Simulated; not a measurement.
# InP, PBE: a self-consistent calculation at fixed positions

Program: an electronic-structure code (development build), plane waves with its own PAW datasets. The cell is a known structure type with other elements put in, at an estimated volume. It was generated, and needn't be a real material.

## Input

Lengths are in Å, energies in eV and positions fractional. Keys for the starting density, mixing and convergence are left out.

```yaml
crystal:
  lattice:
    - [0.0, 3.826, 0.0]
    - [3.826, 0.0, 0.0]
    - [1.913, 1.913, -2.977608]
  atoms:
    - { symbol: In, position: [0.0, 0.0, 0.0] }
    - { symbol: P, position: [0.428, 0.428, 0.144] }
kpoints:
  mp_grid: { grid: [6, 6, 6], shift: [0.0, 0.0, 0.0] }
magnetization:
  spin_polarized: false
scf:
  occupations: { method: fermi_dirac }
  lower_state_search: "off"
hamiltonian:
  pseudopotentials: { kind: paw }
  xc: pbe
basis:
  ecutwfc: 420
```

## Result

- Free energy: -6353.5128 eV per cell, -3176.7564 eV per atom (its zero depends on the PAW datasets)
- Energy extrapolated to zero smearing: -6353.5015 eV per cell
- Valence electrons: 18
- k-points at the start of the run: 30
- Spin: not polarised

Electrons near each atom are the smooth valence density's integral over a sphere (radii in Å: In 1.40, P 1.39). The spheres may overlap, only waves up to 11 Å⁻¹ are summed, and the values aren't ionic charges.

| Atom | Electrons |
|---|---|
| In 1 | 11.45 |
| P 2 | 4.45 |

Long-wave Fourier components of the smooth valence density, as its integral over the cell times exp(-iG·r), in electrons:

| h k l | d, Å | Re | Im |
|---|---|---|---|
| 0 1 0 | 3.219 | 6.12 | -0.92 |
| 0 1 1 | 3.219 | 6.12 | 0.92 |
| 1 0 0 | 3.219 | 6.12 | -0.92 |
| 1 0 1 | 3.219 | 6.12 | 0.92 |
| 0 0 1 | 2.978 | 8.55 | -1.36 |
| 1 1 1 | 2.705 | 8.20 | 0.00 |
| 1 -1 0 | 2.705 | 8.20 | 0.00 |
| 1 1 0 | 2.002 | 4.93 | 0.21 |
| 1 1 2 | 2.002 | 4.93 | -0.21 |
| 1 -1 1 | 2.002 | 4.93 | -0.21 |
| 1 -1 -1 | 2.002 | 4.93 | 0.21 |
| 0 2 1 | 1.913 | 4.62 | 0.00 |
| 2 0 1 | 1.913 | 4.62 | 0.00 |
| 0 1 2 | 1.762 | 3.89 | -0.04 |

This state isn't known to be the ground state.
